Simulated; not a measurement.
# Sc2Nb2O6, r2SCAN +U: a self-consistent calculation at fixed positions

Program: an electronic-structure code (development build), plane waves with its own PAW datasets. The cell is a known structure type with other elements put in, then strained and with its atoms displaced. It was generated, and needn't be a real material.

## Input

Lengths are in Å, energies in eV and positions fractional. Keys for the starting density, mixing and convergence are left out.

```yaml
crystal:
  lattice:
    - [5.402783, -0.017219, -0.016861]
    - [-2.716304, 4.653255, 0.039618]
    - [-0.005088, -3.064326, 4.786992]
  atoms:
    - { symbol: Sc, position: [0.318851, 0.587099, 0.879322] }
    - { symbol: Sc, position: [0.789257, 0.591772, 0.376406] }
    - { symbol: Nb, position: [0.989177, 0.000993, 0.019668] }
    - { symbol: Nb, position: [0.507701, 0.998242, 0.480492] }
    - { symbol: O, position: [0.102362, 0.463445, 0.194367] }
    - { symbol: O, position: [0.720347, 0.875697, 0.2549] }
    - { symbol: O, position: [0.371998, 0.116854, 0.207585] }
    - { symbol: O, position: [0.207599, 0.078485, 0.688131] }
    - { symbol: O, position: [0.855365, 0.474243, 0.711309] }
    - { symbol: O, position: [0.622701, 0.847889, 0.749827] }
kpoints:
  mp_grid: { grid: [4, 5, 4], shift: [0.0, 0.5, 0.5] }
magnetization:
  spin_polarized: false
scf:
  occupations: { method: fermi_dirac }
  lower_state_search: "off"
hamiltonian:
  pseudopotentials: { kind: paw }
  xc: r2scan
  hubbard:
    projectors: all-electron-ortho-atomic
    sites: [{ species: Sc, l: d, u_eff: 1.21 }]
basis:
  ecutwfc: 500
```

## Result

- Free energy: -16831.0843 eV per cell, -1683.1084 eV per atom (its zero depends on the PAW datasets)
- Energy extrapolated to zero smearing: -16831.0084 eV per cell
- Valence electrons: 84
- k-points at the start of the run: 40
- Spin: not polarised

Electrons near each atom are the smooth valence density's integral over a sphere (radii in Å: Sc 1.40, Nb 1.40, O 0.95). The spheres may overlap, only waves up to 11 Å⁻¹ are summed, and the values aren't ionic charges.

| Atom | Electrons |
|---|---|
| Sc 1 | 9.84 |
| Sc 2 | 9.73 |
| Nb 3 | 11.90 |
| Nb 4 | 11.98 |
| O 5 | 5.80 |
| O 6 | 5.92 |
| O 7 | 5.81 |
| O 8 | 5.76 |
| O 9 | 5.77 |
| O 10 | 5.82 |

Eigenvalues of the Hubbard occupation matrices (for one spin):

- Sc 1 3d: 0.10 0.11 0.15 0.17 0.22
- Sc 2 3d: 0.11 0.13 0.15 0.17 0.18

Long-wave Fourier components of the smooth valence density, as its integral over the cell times exp(-iG·r), in electrons:

| h k l | d, Å | Re | Im |
|---|---|---|---|
| 0 0 1 | 4.807 | -0.15 | -2.45 |
| 1 -1 0 | 4.470 | 1.66 | 2.57 |
| 1 0 0 | 4.434 | -1.00 | 2.52 |
| 0 1 -1 | 4.404 | 0.26 | 2.09 |
| 0 1 0 | 3.929 | 9.19 | 8.08 |
| 1 0 -1 | 3.910 | 6.90 | -9.03 |
| 1 -1 1 | 3.906 | 7.47 | 11.4 |
| 1 -1 -1 | 2.874 | 13.3 | 11.6 |
| 1 0 1 | 2.853 | 13.2 | -10.9 |
| 0 1 -2 | 2.830 | 18.2 | 8.54 |
| 2 -1 0 | 2.701 | 10.9 | -2.59 |
| 1 -2 1 | 2.694 | 13.5 | -0.06 |
| 1 1 -1 | 2.679 | 9.71 | -2.26 |
| 0 1 1 | 2.465 | -2.42 | -1.98 |

This state isn't known to be the ground state.
